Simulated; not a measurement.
# In4S8Mn2, a composed functional: a self-consistent calculation at fixed positions

Program: an electronic-structure code (development build), plane waves with its own PAW datasets. The cell is strained, with displaced atoms. It was generated, and needn't be a real material.

## Input

Lengths are in Å, energies in eV and positions fractional. Keys for the starting density, mixing and convergence are left out.

```yaml
crystal:
  lattice:
    - [-0.099036, 5.188577, 5.19455]
    - [5.413366, -0.116185, 5.211699]
    - [5.433087, 5.225447, -0.135906]
  atoms:
    - { symbol: In, position: [0.594121, 0.62424, 0.6207] }
    - { symbol: In, position: [0.151702, 0.631696, 0.637631] }
    - { symbol: In, position: [0.617707, 0.622172, 0.149211] }
    - { symbol: In, position: [0.578502, 0.174819, 0.670375] }
    - { symbol: S, position: [0.396153, 0.362636, 0.36275] }
    - { symbol: S, position: [0.398858, 0.831034, 0.906319] }
    - { symbol: S, position: [0.39625, 0.396294, 0.854769] }
    - { symbol: S, position: [0.836057, 0.40813, 0.856877] }
    - { symbol: S, position: [0.864644, 0.384336, 0.388714] }
    - { symbol: S, position: [0.908497, 0.923762, 0.774982] }
    - { symbol: S, position: [0.349495, 0.827134, 0.448097] }
    - { symbol: S, position: [0.880487, 0.865091, 0.356559] }
    - { symbol: Mn, position: [0.966981, 0.051108, 0.001098] }
    - { symbol: Mn, position: [0.228742, 0.247114, 0.313367] }
kpoints:
  mp_grid: { grid: [3, 3, 3], shift: [0.0, 0.5, 0.0] }
magnetization:
  spin_polarized: false
scf:
  occupations: { method: fermi_dirac, width: 0.0531 }
  lower_state_search: "off"
hamiltonian:
  pseudopotentials: { kind: paw }
  xc:
    exchange: { pbe: { weight: 1.0, kappa: 0.916, mu: 0.1291 } }
    correlation: { pbe: { weight: 1.0, beta: 0.0679 } }
basis:
  ecutwfc: 420
```

## Result

- Free energy: -36884.9884 eV per cell, -2634.6420 eV per atom (its zero depends on the PAW datasets)
- Energy extrapolated to zero smearing: -36884.8915 eV per cell
- Valence electrons: 130
- k-points at the start of the run: 14
- Spin: not polarised

Electrons near each atom are the smooth valence density's integral over a sphere (radii in Å: In 1.40, S 1.32, Mn 1.40). The spheres may overlap, only waves up to 11 Å⁻¹ are summed, and the values aren't ionic charges.

| Atom | Electrons |
|---|---|
| In 1 | 11.89 |
| In 2 | 11.89 |
| In 3 | 11.47 |
| In 4 | 11.65 |
| S 5 | 5.49 |
| S 6 | 5.24 |
| S 7 | 5.65 |
| S 8 | 5.34 |
| S 9 | 5.38 |
| S 10 | 5.32 |
| S 11 | 5.79 |
| S 12 | 5.20 |
| Mn 13 | 14.29 |
| Mn 14 | 14.52 |

Long-wave Fourier components of the smooth valence density, as its integral over the cell times exp(-iG·r), in electrons:

| h k l | d, Å | Re | Im |
|---|---|---|---|
| 0 0 1 | 6.234 | -9.55 | 7.28 |
| 0 1 0 | 6.204 | -7.82 | -2.01 |
| 1 0 0 | 6.171 | -6.76 | 0.38 |
| 1 1 1 | 6.023 | -4.05 | 4.56 |
| 0 1 1 | 5.471 | 4.44 | -1.34 |
| 1 1 0 | 5.268 | 11.7 | -3.64 |
| 1 0 1 | 5.263 | 3.06 | 5.24 |
| 1 0 -1 | 3.838 | 18.3 | 13.9 |
| 1 -1 0 | 3.822 | 23.8 | 4.51 |
| 0 1 -1 | 3.779 | 21.3 | -1.33 |
| 1 1 2 | 3.764 | 19.6 | -22.7 |
| 1 2 1 | 3.753 | 23.0 | -8.62 |
| 2 1 1 | 3.670 | 24.2 | 2.34 |
| 1 -1 -1 | 3.301 | 9.49 | 29.3 |

This state isn't known to be the ground state.
